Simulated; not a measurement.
# Li2As2S4, PBEsol: a self-consistent calculation at fixed positions

Program: an electronic-structure code (development build), plane waves with its own PAW datasets. The cell is a known structure type with other elements put in, then strained and with its atoms displaced. It was generated, and needn't be a real material.

## Input

Lengths are in Å, energies in eV and positions fractional. Keys for the starting density, mixing and convergence are left out.

```yaml
crystal:
  lattice:
    - [5.15917, -0.03585, -0.038133]
    - [-0.173245, 5.282156, 0.026641]
    - [-0.111828, -0.226571, 5.213219]
  atoms:
    - { symbol: Li, position: [0.290574, 0.739042, 0.063329] }
    - { symbol: Li, position: [0.693995, 0.284058, 0.934505] }
    - { symbol: As, position: [0.185366, 0.285116, 0.443329] }
    - { symbol: As, position: [0.777023, 0.750423, 0.544588] }
    - { symbol: S, position: [0.256414, 0.726281, 0.476126] }
    - { symbol: S, position: [0.737163, 0.260618, 0.455786] }
    - { symbol: S, position: [0.273004, 0.273728, 0.051581] }
    - { symbol: S, position: [0.750657, 0.719858, 0.921979] }
kpoints:
  mp_grid: { grid: [4, 4, 4], shift: [0.0, 0.0, 0.0] }
magnetization:
  spin_polarized: false
scf:
  occupations: { method: fermi_dirac }
  lower_state_search: "off"
hamiltonian:
  pseudopotentials: { kind: paw }
  xc: pbesol
basis:
  ecutwfc: 420
```

## Result

- Free energy: -13575.2992 eV per cell, -1696.9124 eV per atom (its zero depends on the PAW datasets)
- Energy extrapolated to zero smearing: -13575.2906 eV per cell
- Valence electrons: 60
- k-points at the start of the run: 36
- Spin: not polarised

Electrons near each atom are the smooth valence density's integral over a sphere (radii in Å: Li 1.40, As 1.40, S 1.32). The spheres may overlap, only waves up to 11 Å⁻¹ are summed, and the values aren't ionic charges.

| Atom | Electrons |
|---|---|
| Li 1 | 2.97 |
| Li 2 | 2.94 |
| As 3 | 14.26 |
| As 4 | 14.23 |
| S 5 | 5.38 |
| S 6 | 5.32 |
| S 7 | 5.49 |
| S 8 | 5.61 |

Long-wave Fourier components of the smooth valence density, as the integral over the cell of the density times exp(-iG·r), in electrons:

| h k l | d, Å | Re | Im |
|---|---|---|---|
| 0 1 0 | 5.277 | -6.00 | 0.25 |
| 0 0 1 | 5.213 | -20.2 | -2.13 |
| 1 0 0 | 5.153 | 4.54 | 0.75 |
| 0 1 -1 | 3.783 | 9.94 | -1.55 |
| 1 -1 0 | 3.764 | 16.6 | 3.75 |
| 1 0 -1 | 3.721 | 3.40 | -0.33 |
| 0 1 1 | 3.639 | -6.99 | -0.09 |
| 1 1 0 | 3.614 | -17.6 | 0.53 |
| 1 0 1 | 3.611 | -17.4 | -1.93 |
| 1 -1 1 | 3.060 | -6.76 | -3.35 |
| 1 -1 -1 | 3.044 | -13.5 | -6.36 |
| 1 1 -1 | 3.038 | 12.9 | 0.86 |
| 1 1 1 | 2.906 | 11.6 | -0.77 |
| 0 2 0 | 2.639 | -28.5 | 3.90 |

This state isn't known to be the ground state.
